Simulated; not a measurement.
# In2Rb4Au7, PBE: a self-consistent calculation at fixed positions

Program: an electronic-structure code (development build), plane waves with its own PAW datasets. The cell is a known structure type with other elements put in, at an estimated volume, with no exact symmetry. It was generated, and needn't be a real material.

## Input

Lengths are in Å, energies in eV and positions fractional. Keys for the starting density, mixing and convergence are left out.

```yaml
crystal:
  lattice:
    - [6.73660261, 0.01596003, -0.05179322]
    - [-3.35447923, 5.70151903, 0.04160039]
    - [-3.43753931, 1.92103906, 9.37524909]
  atoms:
    - { symbol: In, position: [0.404277, 0.573043, 0.317966] }
    - { symbol: In, position: [0.529747, 0.409143, 0.648464] }
    - { symbol: Rb, position: [0.8394, 0.237624, 0.457982] }
    - { symbol: Rb, position: [0.195548, 0.847167, 0.544388] }
    - { symbol: Au, position: [0.996568, 0.021187, 0.99945] }
    - { symbol: Au, position: [0.840299, 0.243704, 0.779819] }
    - { symbol: Au, position: [0.78774, 0.825952, 0.792861] }
    - { symbol: Au, position: [0.226172, 0.239594, 0.771914] }
    - { symbol: Au, position: [0.166119, 0.776437, 0.220103] }
    - { symbol: Au, position: [0.793254, 0.764242, 0.226227] }
    - { symbol: Au, position: [0.23808, 0.163471, 0.234821] }
    - { symbol: Rb, position: [0.67093, 0.29263, 0.039577] }
    - { symbol: Rb, position: [0.335043, 0.67598, 0.941903] }
kpoints:
  mp_grid: { grid: [3, 3, 2], shift: [0.5, 0.0, 0.5] }
magnetization:
  spin_polarized: true
scf:
  occupations: { method: fermi_dirac }
hamiltonian:
  pseudopotentials: { kind: paw }
  xc: pbe
basis:
  ecutwfc: 420
```

## Result

- Free energy: -116310.1234 eV per cell, -8946.9326 eV per atom (its zero depends on the PAW datasets)
- Energy extrapolated to zero smearing: -116310.0764 eV per cell
- Valence electrons: 195
- k-points at the start of the run: 9
- Spin: collinear, with every site's spin moment under 0.01 μB

Electrons near each atom are the smooth valence density's integral over a sphere (radii in Å: In 1.40, Rb 1.40, Au 1.40). The spheres may overlap, only waves up to 11 Å⁻¹ are summed, and the values aren't ionic charges.

| Atom | Electrons |
|---|---|
| In 1 | 11.76 |
| In 2 | 11.72 |
| Rb 3 | 7.48 |
| Rb 4 | 7.48 |
| Au 5 | 18.27 |
| Au 6 | 18.13 |
| Au 7 | 17.99 |
| Au 8 | 18.06 |
| Au 9 | 18.31 |
| Au 10 | 18.01 |
| Au 11 | 18.10 |
| Rb 12 | 7.48 |
| Rb 13 | 7.48 |

Long-wave Fourier components of the smooth valence density, as its integral over the cell times exp(-iG·r), in electrons:

| h k l | d, Å | Re | Im |
|---|---|---|---|
| 0 0 1 | 9.343 | 23.9 | -0.74 |
| 1 -1 -1 | 5.688 | 36.6 | 3.16 |
| 1 0 0 | 5.681 | 24.9 | -5.45 |
| 0 1 0 | 5.588 | 18.7 | -4.65 |
| 1 0 -1 | 5.391 | 47.1 | 5.31 |
| 1 -1 0 | 5.320 | 47.7 | -2.14 |
| 0 1 1 | 5.298 | 58.0 | 0.78 |
| 0 0 2 | 4.672 | -60.3 | 3.73 |
| 1 -1 -2 | 4.499 | -2.24 | 3.05 |
| 1 0 1 | 4.451 | -7.44 | 4.94 |
| 0 1 -1 | 4.414 | -16.2 | 3.91 |
| 1 0 -2 | 4.057 | 3.10 | 2.34 |
| 0 1 2 | 4.011 | 5.16 | -3.65 |
| 1 -1 1 | 3.995 | -4.81 | 6.05 |

This state isn't known to be the ground state.
